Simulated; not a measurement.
# Sr2Mg2F8, PBE: a self-consistent calculation at fixed positions

Program: an electronic-structure code (development build), plane waves with its own PAW datasets. The cell is strained, with displaced atoms. It was generated, and needn't be a real material.

## Input

Lengths are in Å, energies in eV and positions fractional. Keys for the starting density, mixing and convergence are left out.

```yaml
crystal:
  lattice:
    - [3.857517, -0.014809, -0.001894]
    - [1.956006, -7.084988, 0.034656]
    - [0.002713, 0.027709, -5.55291]
  atoms:
    - { symbol: Sr, position: [0.316502, 0.303723, 0.938171] }
    - { symbol: Sr, position: [0.699098, 0.681029, 0.455262] }
    - { symbol: Mg, position: [0.875881, 0.162234, 0.396984] }
    - { symbol: Mg, position: [0.068603, 0.825247, 0.908862] }
    - { symbol: F, position: [0.791396, 0.294142, 0.707769] }
    - { symbol: F, position: [0.145542, 0.654485, 0.194874] }
    - { symbol: F, position: [0.017011, 0.930845, 0.630108] }
    - { symbol: F, position: [0.971704, 0.064724, 0.094925] }
    - { symbol: F, position: [0.804839, 0.386812, 0.203025] }
    - { symbol: F, position: [0.178396, 0.604212, 0.736135] }
    - { symbol: F, position: [0.449178, 0.182011, 0.392416] }
    - { symbol: F, position: [0.629612, 0.822727, 0.89949] }
kpoints:
  mp_grid: { grid: [5, 3, 3], shift: [0.5, 0.0, 0.0] }
magnetization:
  spin_polarized: false
scf:
  occupations: { method: fermi_dirac }
  lower_state_search: "off"
hamiltonian:
  pseudopotentials: { kind: paw }
  xc: pbe
basis:
  ecutwfc: 420
```

## Result

- Free energy: -17422.0452 eV per cell, -1451.8371 eV per atom (its zero depends on the PAW datasets)
- Energy extrapolated to zero smearing: -17422.0452 eV per cell
- Valence electrons: 96
- k-points at the start of the run: 23
- Spin: not polarised

Electrons near each atom are the smooth valence density's integral over a sphere (radii in Å: Sr 1.40, Mg 1.40, F 0.96). The spheres may overlap, only waves up to 11 Å⁻¹ are summed, and the values aren't ionic charges.

| Atom | Electrons |
|---|---|
| Sr 1 | 8.13 |
| Sr 2 | 8.09 |
| Mg 3 | 11.28 |
| Mg 4 | 11.46 |
| F 5 | 6.79 |
| F 6 | 6.76 |
| F 7 | 6.81 |
| F 8 | 6.80 |
| F 9 | 6.78 |
| F 10 | 6.80 |
| F 11 | 6.84 |
| F 12 | 6.82 |

Long-wave Fourier components of the smooth valence density, as its integral over the cell times exp(-iG·r), in electrons:

| h k l | d, Å | Re | Im |
|---|---|---|---|
| 0 1 0 | 7.077 | 4.58 | -1.12 |
| 0 0 1 | 5.553 | 3.17 | 1.56 |
| 0 1 -1 | 4.390 | 11.2 | 5.55 |
| 0 1 1 | 4.347 | -11.8 | 8.86 |
| 1 1 0 | 3.729 | 17.4 | 9.22 |
| 1 0 0 | 3.715 | 20.4 | 6.69 |
| 0 2 0 | 3.539 | -20.3 | -3.21 |
| 1 1 -1 | 3.098 | 5.39 | 4.24 |
| 1 1 1 | 3.093 | -8.21 | 5.75 |
| 1 0 1 | 3.093 | 9.80 | -9.10 |
| 1 0 -1 | 3.082 | -1.71 | -11.0 |
| 0 2 -1 | 2.998 | 16.9 | 18.3 |
| 1 2 0 | 2.998 | 0.58 | -5.57 |
| 1 -1 0 | 2.975 | -2.21 | -1.87 |

This state isn't known to be the ground state.
